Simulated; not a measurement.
# BiNaF6, PBE: a self-consistent calculation at fixed positions

Program: an electronic-structure code (development build), plane waves with its own PAW datasets. The cell matches entry 1527497 of the Crystallography Open Database, at 1.022 times its volume per atom.

## Input

Lengths are in Å, energies in eV and positions fractional. Keys for the starting density, mixing and convergence are left out.

```yaml
crystal:
  lattice:
    - [5.508413, 0.0, 0.0]
    - [-2.754207, 4.770429, 0.0]
    - [0.0, -3.180282, 5.090678]
  atoms:
    - { symbol: Bi, position: [0.0, 0.0, 0.0] }
    - { symbol: Na, position: [0.5, 0.0, 0.5] }
    - { symbol: F, position: [0.399, 0.214, 0.24] }
    - { symbol: F, position: [0.026, 0.425, 0.24] }
    - { symbol: F, position: [0.815, 0.841, 0.24] }
    - { symbol: F, position: [0.601, 0.786, 0.76] }
    - { symbol: F, position: [0.974, 0.575, 0.76] }
    - { symbol: F, position: [0.185, 0.159, 0.76] }
kpoints:
  mp_grid: { grid: [4, 5, 4], shift: [0.5, 0.0, 0.0] }
magnetization:
  spin_polarized: false
scf:
  occupations: { method: fermi_dirac }
  lower_state_search: "off"
hamiltonian:
  pseudopotentials: { kind: paw }
  xc: pbe
basis:
  ecutwfc: 420
```

## Result

- Free energy: -18733.5225 eV per cell, -2341.6903 eV per atom (its zero depends on the PAW datasets)
- Energy extrapolated to zero smearing: -18733.5225 eV per cell
- Valence electrons: 66
- k-points at the start of the run: 40
- Spin: not polarised

Electrons near each atom are the smooth valence density's integral over a sphere (radii in Å: Bi 1.40, Na 1.40, F 0.96). The spheres may overlap, only waves up to 11 Å⁻¹ are summed, and the values aren't ionic charges.

| Atom | Electrons |
|---|---|
| Bi 1 | 13.13 |
| Na 2 | 8.13 |
| F 3 | 6.66 |
| F 4 | 6.66 |
| F 5 | 6.66 |
| F 6 | 6.66 |
| F 7 | 6.66 |
| F 8 | 6.66 |

Long-wave Fourier components of the smooth valence density, as its integral over the cell times exp(-iG·r), in electrons:

| h k l | d, Å | Re | Im |
|---|---|---|---|
| 0 0 1 | 5.091 | 5.90 | 0.00 |
| 1 0 0 | 4.553 | 10.4 | 0.00 |
| 1 -1 0 | 4.553 | 10.4 | 0.00 |
| 0 1 -1 | 4.553 | 10.4 | 0.00 |
| 1 0 -1 | 4.046 | 15.5 | 0.00 |
| 0 1 0 | 4.046 | 15.5 | 0.00 |
| 1 -1 1 | 4.046 | 15.5 | 0.00 |
| 1 -1 -1 | 2.981 | 16.4 | 0.00 |
| 0 1 -2 | 2.981 | 16.4 | 0.00 |
| 1 0 1 | 2.981 | 16.4 | 0.00 |
| 2 -1 0 | 2.754 | -0.20 | 0.00 |
| 1 1 -1 | 2.754 | -0.20 | 0.00 |
| 1 -2 1 | 2.754 | -0.20 | 0.00 |
| 1 0 -2 | 2.572 | -5.68 | 0.00 |

This state isn't known to be the ground state.
